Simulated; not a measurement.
# Th, PBE: a self-consistent calculation at fixed positions

Program: an electronic-structure code (development build), plane waves with its own PAW datasets. The cell is a known structure type with other elements put in, at an estimated volume. It was generated, and needn't be a real material.

## Input

Lengths are in Å, energies in eV and positions fractional. Keys for the starting density, mixing and convergence are left out.

```yaml
crystal:
  lattice:
    - [-2.211054, 2.211054, 2.211054]
    - [2.211054, -2.211054, 2.211054]
    - [2.211054, 2.211054, -2.211054]
  atoms:
    - { symbol: Th, position: [0.0, 0.0, 0.0] }
kpoints:
  mp_grid: { grid: [6, 6, 6], shift: [0.5, 0.5, 0.5] }
magnetization:
  spin_polarized: false
scf:
  occupations: { method: methfessel_paxton, width: 0.0932 }
  lower_state_search: "off"
hamiltonian:
  pseudopotentials: { kind: paw }
  xc: pbe
basis:
  ecutwfc: 420
```

## Result

- Free energy: -13233.0525 eV per cell, -13233.0525 eV per atom (its zero depends on the PAW datasets)
- Energy extrapolated to zero smearing: -13233.0517 eV per cell
- Valence electrons: 12
- k-points at the start of the run: 14
- Spin: not polarised

Electrons near each atom are the smooth valence density's integral over a sphere (radii in Å: Th 1.40). The spheres may overlap, only waves up to 11 Å⁻¹ are summed, and the values aren't ionic charges.

| Atom | Electrons |
|---|---|
| Th 1 | 8.42 |

Long-wave Fourier components of the smooth valence density, as its integral over the cell times exp(-iG·r), in electrons:

| h k l | d, Å | Re | Im |
|---|---|---|---|
| 0 0 1 | 3.127 | 4.01 | 0.00 |
| 0 1 0 | 3.127 | 4.01 | 0.00 |
| 0 1 -1 | 3.127 | 4.01 | 0.00 |
| 1 0 0 | 3.127 | 4.01 | 0.00 |
| 1 0 -1 | 3.127 | 4.01 | 0.00 |
| 1 -1 0 | 3.127 | 4.01 | 0.00 |
| 1 1 -1 | 2.211 | 1.67 | 0.00 |
| 1 -1 1 | 2.211 | 1.67 | 0.00 |
| 1 -1 -1 | 2.211 | 1.67 | 0.00 |
| 0 2 -1 | 1.805 | 0.53 | 0.00 |
| 1 1 0 | 1.805 | 0.53 | 0.00 |
| 1 1 -2 | 1.805 | 0.53 | 0.00 |
| 2 0 -1 | 1.805 | 0.53 | 0.00 |
| 0 1 1 | 1.805 | 0.53 | 0.00 |

This state isn't known to be the ground state.
